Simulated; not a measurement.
# Tb2Se2, r2SCAN with spin-orbit coupling: a self-consistent calculation at fixed positions

Program: an electronic-structure code (development build), plane waves with its own PAW datasets. The cell is a known structure type with other elements put in, at an estimated volume. It was generated, and needn't be a real material.

## Input

Lengths are in Å, energies in eV and positions fractional. Keys for the starting density, mixing and convergence are left out.

```yaml
crystal:
  lattice:
    - [0.0, 2.863588, 2.863588]
    - [5.727176, 0.0, 5.727176]
    - [2.863588, 2.863588, 0.0]
  atoms:
    - { symbol: Tb, position: [0.0, 0.0, 0.0], spin: 6, spin_axis: [0.70711, 0.70711, 0.0] }
    - { symbol: Tb, position: [0.0, 0.5, 0.0], spin: -6, spin_axis: [0.70711, 0.70711, 0.0] }
    - { symbol: Se, position: [0.5, 0.25, 0.5] }
    - { symbol: Se, position: [0.5, 0.75, 0.5] }
kpoints:
  mp_grid: { grid: [5, 3, 5], shift: [0.5, 0.5, 0.5] }
magnetization:
  noncollinear: true
  spin_orbit: true
scf:
  occupations: { method: cold, width: 0.015 }
hamiltonian:
  pseudopotentials: { kind: paw_fr }
  xc: r2scan
basis:
  ecutwfc: 500
```

## Result

- Free energy: -30832.6268 eV per cell, -7708.1567 eV per atom (its zero depends on the PAW datasets)
- Energy extrapolated to zero smearing: -30832.6268 eV per cell
- Valence electrons: 70
- k-points at the start of the run: 38
- Spin: spinor wavefunctions
- Total spin moment of the cell: about (0.0, 0.0, 0.0) μB

Electrons near each atom are the smooth valence density's integral over a sphere (radii in Å: Tb 1.40, Se 1.40). The spheres may overlap, only waves up to 11 Å⁻¹ are summed, and the values aren't ionic charges. The spin moments are the program's own, under a smooth weight round each atom that overlaps its neighbours', so an atom can show some of a neighbour's spin and they needn't add up to the total.

| Atom | Electrons | Spin moment (x, y, z), μB |
|---|---|---|
| Tb 1 | 16.78 | 3.96, 3.96, 0.00 |
| Tb 2 | 16.78 | -3.96, -3.96, 0.00 |
| Se 3 | 15.31 | 0.00, 0.00, 0.00 |
| Se 4 | 15.31 | 0.00, 0.00, 0.00 |

Long-wave Fourier components of the smooth valence density, as its integral over the cell times exp(-iG·r), in electrons:

| h k l | d, Å | Re | Im |
|---|---|---|---|
| 0 0 1 | 3.307 | 1.53 | 0.00 |
| 0 2 0 | 3.307 | 1.52 | 0.00 |
| 1 0 0 | 3.307 | 1.52 | 0.00 |
| 1 2 1 | 3.307 | 1.54 | 0.00 |
| 0 2 1 | 2.864 | 43.5 | 0.00 |
| 1 0 1 | 2.864 | 43.5 | 0.00 |
| 1 2 0 | 2.864 | 43.4 | 0.00 |
| 0 2 -1 | 2.025 | 31.3 | 0.00 |
| 1 0 -1 | 2.025 | 31.3 | 0.00 |
| 1 2 2 | 2.025 | 31.3 | 0.00 |
| 1 4 1 | 2.025 | 31.3 | 0.00 |
| 1 -2 0 | 2.025 | 31.3 | 0.00 |
| 2 2 1 | 2.025 | 31.3 | 0.00 |
| 0 2 2 | 1.727 | -0.89 | 0.00 |

This state isn't known to be the ground state. An open f shell has many self-consistent states, and a run often ends in a higher one.
